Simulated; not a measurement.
# NbBeF6, PBE with spin-orbit coupling: a self-consistent calculation at fixed positions

Program: an electronic-structure code (development build), plane waves with its own PAW datasets. The cell is a known structure type with other elements put in, at an estimated volume. It was generated, and needn't be a real material.

## Input

Lengths are in Å, energies in eV and positions fractional. Keys for the starting density, mixing and convergence are left out.

```yaml
crystal:
  lattice:
    - [0.0, 5.503557, 0.0]
    - [5.503557, 0.0, 0.0]
    - [2.751779, 2.751779, -4.198546]
  atoms:
    - { symbol: Nb, position: [0.0, 0.0, 0.0], spin: 1, spin_axis: [0.48068, 0.48068, -0.73341] }
    - { symbol: Be, position: [0.5, 0.5, 0.0] }
    - { symbol: F, position: [0.244, 0.244, 0.0] }
    - { symbol: F, position: [0.244, 0.756, 0.0] }
    - { symbol: F, position: [0.756, 0.756, 0.0] }
    - { symbol: F, position: [0.756, 0.244, 0.0] }
    - { symbol: F, position: [0.216, 0.216, 0.568] }
    - { symbol: F, position: [0.784, 0.784, 0.432] }
kpoints:
  mp_grid: { grid: [4, 4, 4], shift: [0.0, 0.0, 0.0] }
magnetization:
  noncollinear: true
  spin_orbit: true
scf:
  occupations: { method: methfessel_paxton, width: 0.0186 }
hamiltonian:
  pseudopotentials: { kind: paw_fr }
  xc: pbe
basis:
  ecutwfc: 420
```

## Result

- Free energy: -9499.9957 eV per cell, -1187.4995 eV per atom (its zero depends on the PAW datasets)
- Energy extrapolated to zero smearing: -9499.9957 eV per cell
- Valence electrons: 57
- k-points at the start of the run: 24
- Spin: spinor wavefunctions
- Total spin moment of the cell: about (0.0, 0.0, -0.9) μB

Electrons near each atom are the smooth valence density's integral over a sphere (radii in Å: Nb 1.40, Be 1.31, F 0.96). The spheres may overlap, only waves up to 11 Å⁻¹ are summed, and the values aren't ionic charges. The spin moments are the program's own, under a smooth weight round each atom that overlaps its neighbours', so an atom can show some of a neighbour's spin and they needn't add up to the total.

| Atom | Electrons | Spin moment (x, y, z), μB |
|---|---|---|
| Nb 1 | 12.97 | 0.00, 0.00, -0.60 |
| Be 2 | 1.22 | 0.00, 0.00, -0.01 |
| F 3 | 6.77 | 0.00, 0.00, -0.11 |
| F 4 | 6.77 | 0.00, 0.00, -0.11 |
| F 5 | 6.77 | 0.00, 0.00, -0.11 |
| F 6 | 6.77 | 0.00, 0.00, -0.11 |
| F 7 | 6.79 | 0.00, 0.00, -0.03 |
| F 8 | 6.79 | 0.00, 0.00, -0.03 |

Long-wave Fourier components of the smooth valence density, as its integral over the cell times exp(-iG·r), in electrons:

| h k l | d, Å | Re | Im |
|---|---|---|---|
| 0 1 1 | 4.603 | 12.2 | 0.00 |
| 1 0 1 | 4.603 | 12.2 | 0.00 |
| 0 1 0 | 4.603 | 12.2 | 0.00 |
| 1 0 0 | 4.603 | 12.2 | 0.00 |
| 0 0 1 | 4.199 | 23.1 | 0.00 |
| 1 -1 0 | 3.892 | 21.0 | 0.00 |
| 1 1 1 | 3.892 | 21.0 | 0.00 |
| 1 1 2 | 2.854 | -3.12 | 0.00 |
| 1 -1 1 | 2.854 | -3.12 | 0.00 |
| 1 -1 -1 | 2.854 | -3.12 | 0.00 |
| 1 1 0 | 2.854 | -3.12 | 0.00 |
| 0 2 1 | 2.752 | -4.21 | 0.00 |
| 2 0 1 | 2.752 | -4.21 | 0.00 |
| 0 1 2 | 2.495 | 0.23 | 0.00 |

This state isn't known to be the ground state.
